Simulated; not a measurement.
# Li4Ge2Zr, a composed functional: a self-consistent calculation at fixed positions

Program: an electronic-structure code (development build), plane waves with its own PAW datasets. The cell is strained, with displaced atoms. It was generated, and needn't be a real material.

## Input

Lengths are in Å, energies in eV and positions fractional. Keys for the starting density, mixing and convergence are left out.

```yaml
crystal:
  lattice:
    - [4.660645, 0.04953, -0.05402]
    - [-2.287428, 3.996656, -0.047035]
    - [-2.385371, 1.20595, 6.100968]
  atoms:
    - { symbol: Li, position: [0.803241, 0.215262, 0.363197] }
    - { symbol: Li, position: [0.218438, 0.784744, 0.661223] }
    - { symbol: Li, position: [0.951078, 0.06869, 0.791357] }
    - { symbol: Li, position: [0.083252, 0.939164, 0.229684] }
    - { symbol: Ge, position: [0.640449, 0.393318, 0.89389] }
    - { symbol: Ge, position: [0.378225, 0.658455, 0.082492] }
    - { symbol: Zr, position: [0.510458, 0.482943, 0.509488] }
kpoints:
  mp_grid: { grid: [5, 5, 3], shift: [0.5, 0.5, 0.5] }
magnetization:
  spin_polarized: false
scf:
  occupations: { method: gaussian, width: 0.0625 }
  lower_state_search: "off"
hamiltonian:
  pseudopotentials: { kind: paw }
  xc: { exchange: slater, correlation: pbe }
basis:
  ecutwfc: 420
```

## Result

- Free energy: -13188.7604 eV per cell, -1884.1086 eV per atom (its zero depends on the PAW datasets)
- Energy extrapolated to zero smearing: -13188.7547 eV per cell
- Valence electrons: 52
- k-points at the start of the run: 38
- Spin: not polarised

Electrons near each atom are the smooth valence density's integral over a sphere (radii in Å: Li 1.40, Ge 1.40, Zr 1.40). The spheres may overlap, only waves up to 11 Å⁻¹ are summed, and the values aren't ionic charges.

| Atom | Electrons |
|---|---|
| Li 1 | 2.87 |
| Li 2 | 2.98 |
| Li 3 | 2.82 |
| Li 4 | 2.75 |
| Ge 5 | 13.00 |
| Ge 6 | 12.83 |
| Zr 7 | 10.21 |

Long-wave Fourier components of the smooth valence density, as its integral over the cell times exp(-iG·r), in electrons:

| h k l | d, Å | Re | Im |
|---|---|---|---|
| 0 0 1 | 6.094 | 8.80 | 2.34 |
| 0 1 0 | 3.955 | -17.5 | 1.51 |
| 1 0 0 | 3.939 | -17.6 | 0.88 |
| 1 -1 -1 | 3.904 | -17.1 | 0.38 |
| 1 0 -1 | 3.769 | 2.54 | 0.27 |
| 1 -1 0 | 3.659 | 4.41 | -1.40 |
| 0 1 1 | 3.631 | 2.59 | 0.66 |
| 0 1 -1 | 3.074 | -10.9 | 5.62 |
| 0 0 2 | 3.047 | 8.30 | 1.00 |
| 1 -1 -2 | 3.010 | -11.4 | 0.69 |
| 1 0 1 | 2.983 | -11.5 | -1.22 |
| 1 0 -2 | 2.772 | 2.86 | -1.72 |
| 1 -1 1 | 2.696 | 4.70 | 2.59 |
| 0 1 2 | 2.657 | 3.29 | -0.08 |

This state isn't known to be the ground state.
